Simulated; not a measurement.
# H5IrYbTm2In2, a composed functional: a self-consistent calculation at fixed positions

Program: an electronic-structure code (development build), plane waves with its own PAW datasets. The cell is a stack of two films. It was generated, and needn't be a real material.

## Input

Lengths are in Å, energies in eV and positions fractional. Keys for the starting density, mixing and convergence are left out.

```yaml
crystal:
  lattice:
    - [5.313811, -0.007146, -0.058925]
    - [-0.004749, 3.643698, -0.144448]
    - [-0.105366, -0.388682, 10.126122]
  atoms:
    - { symbol: H, position: [0.789887, 0.066055, 0.264903] }
    - { symbol: Ir, position: [0.296484, 0.56165, 0.088836] }
    - { symbol: H, position: [0.091643, 0.063471, 0.089277] }
    - { symbol: H, position: [0.080513, 0.561671, 0.263737] }
    - { symbol: H, position: [0.492903, 0.064093, 0.084521] }
    - { symbol: H, position: [0.488097, 0.562934, 0.262965] }
    - { symbol: Yb, position: [0.785081, 0.586127, 0.091327] }
    - { symbol: Tm, position: [0.285922, 0.288023, 0.552389] }
    - { symbol: Tm, position: [0.771714, 0.30182, 0.825968] }
    - { symbol: In, position: [0.782604, 0.788833, 0.548009] }
    - { symbol: In, position: [0.280258, 0.803656, 0.824543] }
kpoints:
  mp_grid: { grid: [4, 5, 2], shift: [0.5, 0.0, 0.0] }
magnetization:
  spin_polarized: false
scf:
  occupations: { method: gaussian, width: 0.2257 }
  lower_state_search: standard
hamiltonian:
  pseudopotentials: { kind: paw }
  xc: { exchange: r2scan, correlation: pbesol }
basis:
  ecutwfc: 500
```

## Result

- Free energy: -62965.4039 eV per cell, -5724.1276 eV per atom (its zero depends on the PAW datasets)
- Energy extrapolated to zero smearing: -62965.1237 eV per cell
- Valence electrons: 118
- k-points at the start of the run: 20
- Spin: not polarised

Electrons near each atom are the smooth valence density's integral over a sphere (radii in Å: H 0.66, Ir 1.40, Yb 1.40, Tm 1.40, In 1.40). The spheres may overlap, only waves up to 11 Å⁻¹ are summed, and the values aren't ionic charges.

| Atom | Electrons |
|---|---|
| H 1 | 0.56 |
| Ir 2 | 15.85 |
| H 3 | 0.59 |
| H 4 | 0.54 |
| H 5 | 0.59 |
| H 6 | 0.55 |
| Yb 7 | 22.22 |
| Tm 8 | 20.81 |
| Tm 9 | 20.93 |
| In 10 | 11.46 |
| In 11 | 11.51 |

Long-wave Fourier components of the smooth valence density, as its integral over the cell times exp(-iG·r), in electrons:

| h k l | d, Å | Re | Im |
|---|---|---|---|
| 0 0 1 | 10.101 | 17.6 | 16.2 |
| 1 0 0 | 5.313 | -1.16 | 6.85 |
| 0 0 2 | 5.051 | 19.1 | -25.8 |
| 1 0 -1 | 4.745 | 3.55 | 17.8 |
| 1 0 1 | 4.661 | 1.67 | 16.6 |
| 1 0 -2 | 3.701 | 5.06 | -10.9 |
| 0 1 0 | 3.635 | -30.3 | -2.94 |
| 1 0 2 | 3.622 | -9.08 | -7.76 |
| 0 1 -1 | 3.509 | -37.3 | 4.09 |
| 0 0 3 | 3.367 | -42.4 | -10.4 |
| 0 1 1 | 3.339 | -2.61 | 24.9 |
| 0 1 -2 | 3.066 | -21.1 | -16.3 |
| 1 -1 0 | 3.006 | 4.42 | -8.54 |
| 1 1 0 | 2.995 | -4.85 | -4.07 |

This state isn't known to be the ground state.
